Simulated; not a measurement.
# Ru2N4, r2SCAN: a self-consistent calculation at fixed positions

Program: an electronic-structure code (development build), plane waves with its own PAW datasets. The cell is a known structure type with other elements put in, at an estimated volume. It was generated, and needn't be a real material.

## Input

Lengths are in Å, energies in eV and positions fractional. Keys for the starting density, mixing and convergence are left out.

```yaml
crystal:
  lattice:
    - [4.398449, 0.0, 0.0]
    - [0.0, 5.010662, 0.0]
    - [0.0, 0.0, 2.405497]
  atoms:
    - { symbol: Ru, position: [0.0, 0.0, 0.0] }
    - { symbol: Ru, position: [0.5, 0.5, 0.5] }
    - { symbol: "N", position: [0.17, 0.3666, 0.0] }
    - { symbol: "N", position: [0.83, 0.6334, 0.0] }
    - { symbol: "N", position: [0.67, 0.1334, 0.5] }
    - { symbol: "N", position: [0.33, 0.8666, 0.5] }
kpoints:
  mp_grid: { grid: [4, 4, 7], shift: [0.5, 0.5, 0.5] }
magnetization:
  spin_polarized: false
scf:
  occupations: { method: cold, width: 0.0294 }
  lower_state_search: "off"
hamiltonian:
  pseudopotentials: { kind: paw }
  xc: r2scan
basis:
  ecutwfc: 500
```

## Result

- Free energy: -13315.3617 eV per cell, -2219.2269 eV per atom (its zero depends on the PAW datasets)
- Energy extrapolated to zero smearing: -13315.3617 eV per cell
- Valence electrons: 52
- k-points at the start of the run: 16
- Spin: not polarised

Electrons near each atom are the smooth valence density's integral over a sphere (radii in Å: Ru 1.40, N 1.02). The spheres may overlap, only waves up to 11 Å⁻¹ are summed, and the values aren't ionic charges.

| Atom | Electrons |
|---|---|
| Ru 1 | 16.35 |
| Ru 2 | 16.35 |
| N 3 | 4.88 |
| N 4 | 4.88 |
| N 5 | 4.88 |
| N 6 | 4.88 |

Long-wave Fourier components of the smooth valence density, as its integral over the cell times exp(-iG·r), in electrons:

| h k l | d, Å | Re | Im |
|---|---|---|---|
| 1 1 0 | 3.305 | 16.1 | 0.00 |
| 1 -1 0 | 3.305 | 16.1 | 0.00 |
| 0 2 0 | 2.505 | 14.6 | 0.00 |
| 2 0 0 | 2.199 | 8.27 | 0.00 |
| 1 2 0 | 2.177 | 8.01 | 0.00 |
| 1 -2 0 | 2.177 | -8.01 | 0.00 |
| 0 1 1 | 2.168 | 7.01 | 0.00 |
| 0 1 -1 | 2.168 | 7.01 | 0.00 |
| 1 0 1 | 2.111 | 16.8 | 0.00 |
| 1 0 -1 | 2.111 | 16.8 | 0.00 |
| 2 1 0 | 2.014 | -5.19 | 0.00 |
| 2 -1 0 | 2.014 | 5.19 | 0.00 |
| 1 1 1 | 1.945 | -5.04 | 0.00 |
| 1 1 -1 | 1.945 | -5.04 | 0.00 |

This state isn't known to be the ground state.
